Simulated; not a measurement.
# Rh11Nd4B4, PBE: a self-consistent calculation at fixed positions

Program: an electronic-structure code (development build), plane waves with its own PAW datasets. The cell is a crystal's, with a point defect. It was generated, and needn't be a real material.

## Input

Lengths are in Å, energies in eV and positions fractional. Keys for the starting density, mixing and convergence are left out.

```yaml
crystal:
  lattice:
    - [8.685062, 0.104693, -0.044373]
    - [0.104693, 8.522182, -0.019253]
    - [-0.022187, -0.009627, 4.327939]
  atoms:
    - { symbol: Rh, position: [0.010004, 0.246854, 0.543458] }
    - { symbol: Rh, position: [0.508015, 0.233572, 0.470523] }
    - { symbol: Rh, position: [0.516394, 0.749125, 0.487211] }
    - { symbol: Rh, position: [0.225782, 0.998748, 0.466423] }
    - { symbol: Rh, position: [0.258822, 0.520434, 0.537468] }
    - { symbol: Rh, position: [0.756346, 0.981828, 0.523196] }
    - { symbol: Rh, position: [0.754369, 0.503286, 0.48608] }
    - { symbol: Rh, position: [0.248589, 0.254613, 0.988718] }
    - { symbol: Rh, position: [0.244071, 0.755937, 0.000951] }
    - { symbol: Rh, position: [0.744538, 0.25956, 0.986277] }
    - { symbol: Rh, position: [0.75161, 0.755234, 0.043934] }
    - { symbol: Nd, position: [0.986869, 0.998681, 0.985554] }
    - { symbol: Nd, position: [0.002685, 0.505404, 0.919093] }
    - { symbol: Nd, position: [0.520363, 0.994692, 0.032809] }
    - { symbol: Nd, position: [0.478638, 0.495306, 0.040686] }
    - { symbol: B, position: [0.233564, 0.272105, 0.52699] }
    - { symbol: B, position: [0.248395, 0.727624, 0.502188] }
    - { symbol: B, position: [0.744177, 0.239114, 0.555675] }
    - { symbol: B, position: [0.762461, 0.750721, 0.506788] }
kpoints:
  mp_grid: { grid: [2, 2, 4], shift: [0.5, 0.5, 0.5] }
magnetization:
  spin_polarized: false
scf:
  occupations: { method: methfessel_paxton, width: 0.0125 }
  lower_state_search: "off"
hamiltonian:
  pseudopotentials: { kind: paw }
  xc: pbe
basis:
  ecutwfc: 420
```

## Result

- Free energy: -100380.8919 eV per cell, -5283.2048 eV per atom (its zero depends on the PAW datasets)
- Energy extrapolated to zero smearing: -100380.8918 eV per cell
- Valence electrons: 255
- k-points at the start of the run: 8
- Spin: not polarised

Electrons near each atom are the smooth valence density's integral over a sphere (radii in Å: Rh 1.40, Nd 1.40, B 1.15). The spheres may overlap, only waves up to 11 Å⁻¹ are summed, and the values aren't ionic charges.

| Atom | Electrons |
|---|---|
| Rh 1 | 16.45 |
| Rh 2 | 16.29 |
| Rh 3 | 16.29 |
| Rh 4 | 16.14 |
| Rh 5 | 16.74 |
| Rh 6 | 16.50 |
| Rh 7 | 16.28 |
| Rh 8 | 16.33 |
| Rh 9 | 16.30 |
| Rh 10 | 16.42 |
| Rh 11 | 16.41 |
| Nd 12 | 11.59 |
| Nd 13 | 11.59 |
| Nd 14 | 11.61 |
| Nd 15 | 11.60 |
| B 16 | 3.19 |
| B 17 | 3.35 |
| B 18 | 3.26 |
| B 19 | 3.23 |

Long-wave Fourier components of the smooth valence density, as the integral over the cell of the density times exp(-iG·r), in electrons:

| h k l | d, Å | Re | Im |
|---|---|---|---|
| 1 0 0 | 8.683 | -12.4 | 2.39 |
| 0 1 0 | 8.520 | 1.07 | -10.9 |
| 1 1 0 | 6.157 | 0.26 | -9.13 |
| 1 -1 0 | 6.009 | 3.94 | 17.8 |
| 2 0 0 | 4.341 | -38.5 | -7.47 |
| 0 0 1 | 4.328 | -11.7 | 1.83 |
| 0 2 0 | 4.260 | -11.4 | 0.56 |
| 2 1 0 | 3.907 | 0.95 | -23.8 |
| 1 0 -1 | 3.889 | 7.45 | -16.8 |
| 0 1 -1 | 3.865 | -8.13 | 14.4 |
| 1 2 0 | 3.862 | 8.26 | 0.67 |
| 1 0 1 | 3.858 | 13.0 | 13.4 |
| 0 1 1 | 3.852 | 7.74 | 2.29 |
| 2 -1 0 | 3.831 | 4.16 | 8.15 |

This state isn't known to be the ground state. Spin polarisation was switched off, and a magnetic state may lie much lower.
